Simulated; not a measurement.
# P, a composed functional: a self-consistent calculation at fixed positions

Program: an electronic-structure code (development build), plane waves with its own PAW datasets. The system is an isolated atom, molecule or cluster in a periodic box.

## Input

Lengths are in Å, energies in eV and positions fractional. Keys for the starting density, mixing and convergence are left out.

```yaml
crystal:
  lattice:
    - [11.142294, 0.0, 0.0]
    - [0.0, 11.08569, 0.0]
    - [0.0, 0.0, 11.067835]
  atoms:
    - { symbol: P, position: [0.5, 0.5, 0.5], spin: 2.0 }
kpoints:
  mp_grid: { grid: [1, 1, 1], shift: [0.0, 0.0, 0.0] }
magnetization:
  spin_polarized: true
scf:
  occupations: { method: gaussian, width: 0.0172 }
hamiltonian:
  pseudopotentials: { kind: paw }
  xc: { exchange: r2scan, correlation: pbe }
basis:
  ecutwfc: 500
total_charge: -1
```

## Result

- Free energy: -757.9919 eV per cell, -757.9919 eV per atom (its zero depends on the PAW datasets)
- Energy extrapolated to zero smearing: -757.9919 eV per cell
- Valence electrons: 6
- k-points at the start of the run: 1 (the crystal's symmetry wasn't imposed)
- Spin: collinear
- Total spin moment of the cell: about 2.0 μB

Electrons near each atom are the smooth valence density's integral over a sphere (radii in Å: P 1.39). The spheres may overlap, only waves up to 11 Å⁻¹ are summed, and the values aren't ionic charges. The spin moments are the program's own, from other spheres that don't overlap.

| Atom | Electrons | Spin moment, μB |
|---|---|---|
| P 1 | 3.93 | 2.00 |

Long-wave Fourier components of the smooth valence density, as its integral over the cell times exp(-iG·r), in electrons:

| h k l | d, Å | Re | Im |
|---|---|---|---|
| 1 0 0 | 11.142 | -5.36 | 0.00 |
| 0 1 0 | 11.086 | -5.38 | 0.00 |
| 0 0 1 | 11.068 | -5.37 | 0.00 |
| 1 1 0 | 7.859 | 4.73 | 0.00 |
| 1 -1 0 | 7.859 | 4.94 | 0.00 |
| 1 0 1 | 7.852 | 4.94 | 0.00 |
| 1 0 -1 | 7.852 | 4.72 | 0.00 |
| 0 1 1 | 7.832 | 4.93 | 0.00 |
| 0 1 -1 | 7.832 | 4.76 | 0.00 |
| 1 1 1 | 6.408 | -4.45 | 0.00 |
| 1 1 -1 | 6.408 | -4.12 | 0.00 |
| 1 -1 1 | 6.408 | -4.47 | 0.00 |
| 1 -1 -1 | 6.408 | -4.44 | 0.00 |
| 2 0 0 | 5.571 | 3.93 | 0.00 |

This state isn't known to be the ground state.
